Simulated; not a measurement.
# CH3, a composed functional: a self-consistent calculation at fixed positions

Program: an electronic-structure code (development build), plane waves with its own PAW datasets. The system is an isolated atom, molecule or cluster in a periodic box.

## Input

Lengths are in Å, energies in eV and positions fractional. Keys for the starting density, mixing and convergence are left out.

```yaml
crystal:
  lattice:
    - [11.192727, 0.0, 0.0]
    - [0.0, 11.491049, 0.0]
    - [0.0, 0.0, 10.265677]
  atoms:
    - { symbol: C, position: [0.488432137, 0.515513662, 0.470002226], spin: 1.0 }
    - { symbol: H, position: [0.430263596, 0.558465368, 0.53665437] }
    - { symbol: H, position: [0.509779725, 0.431482103, 0.496822313] }
    - { symbol: H, position: [0.569736404, 0.568517897, 0.46334563] }
kpoints:
  mp_grid: { grid: [1, 1, 1], shift: [0.0, 0.0, 0.0] }
magnetization:
  spin_polarized: true
scf:
  occupations: { method: fermi_dirac }
hamiltonian:
  pseudopotentials: { kind: paw }
  xc: { exchange: r2scan, correlation: pbesol }
basis:
  ecutwfc: 500
```

## Result

- Free energy: -299.5940 eV per cell, -74.8985 eV per atom (its zero depends on the PAW datasets)
- Energy extrapolated to zero smearing: -299.5940 eV per cell
- Valence electrons: 7
- k-points at the start of the run: 1
- Spin: collinear
- Total spin moment of the cell: about 1.0 μB

Electrons near each atom are the smooth valence density's integral over a sphere (radii in Å: C 1.06, H 0.66). The spheres may overlap, only waves up to 11 Å⁻¹ are summed, and the values aren't ionic charges. The spin moments are the program's own, from other spheres that don't overlap.

| Atom | Electrons | Spin moment, μB |
|---|---|---|
| C 1 | 4.28 | 0.16 |
| H 2 | 0.91 | 0.00 |
| H 3 | 0.95 | 0.00 |
| H 4 | 0.87 | 0.00 |

Long-wave Fourier components of the smooth valence density, as its integral over the cell times exp(-iG·r), in electrons:

| h k l | d, Å | Re | Im |
|---|---|---|---|
| 0 1 0 | 11.491 | -6.52 | 0.72 |
| 1 0 0 | 11.193 | -6.56 | -0.25 |
| 0 0 1 | 10.266 | -6.57 | -0.79 |
| 1 1 0 | 8.018 | 6.14 | -0.39 |
| 1 -1 0 | 8.018 | 6.09 | 0.88 |
| 0 1 1 | 7.656 | 6.20 | 0.08 |
| 0 1 -1 | 7.656 | 6.04 | -1.41 |
| 1 0 1 | 7.566 | 6.27 | 0.98 |
| 1 0 -1 | 7.566 | 6.05 | -0.53 |
| 1 1 1 | 6.319 | -5.94 | -0.30 |
| 1 1 -1 | 6.319 | -5.60 | 1.02 |
| 1 -1 1 | 6.319 | -5.74 | -1.58 |
| 1 -1 -1 | 6.319 | -5.70 | -0.05 |
| 0 2 0 | 5.745 | 5.25 | -1.25 |

This state isn't known to be the ground state.
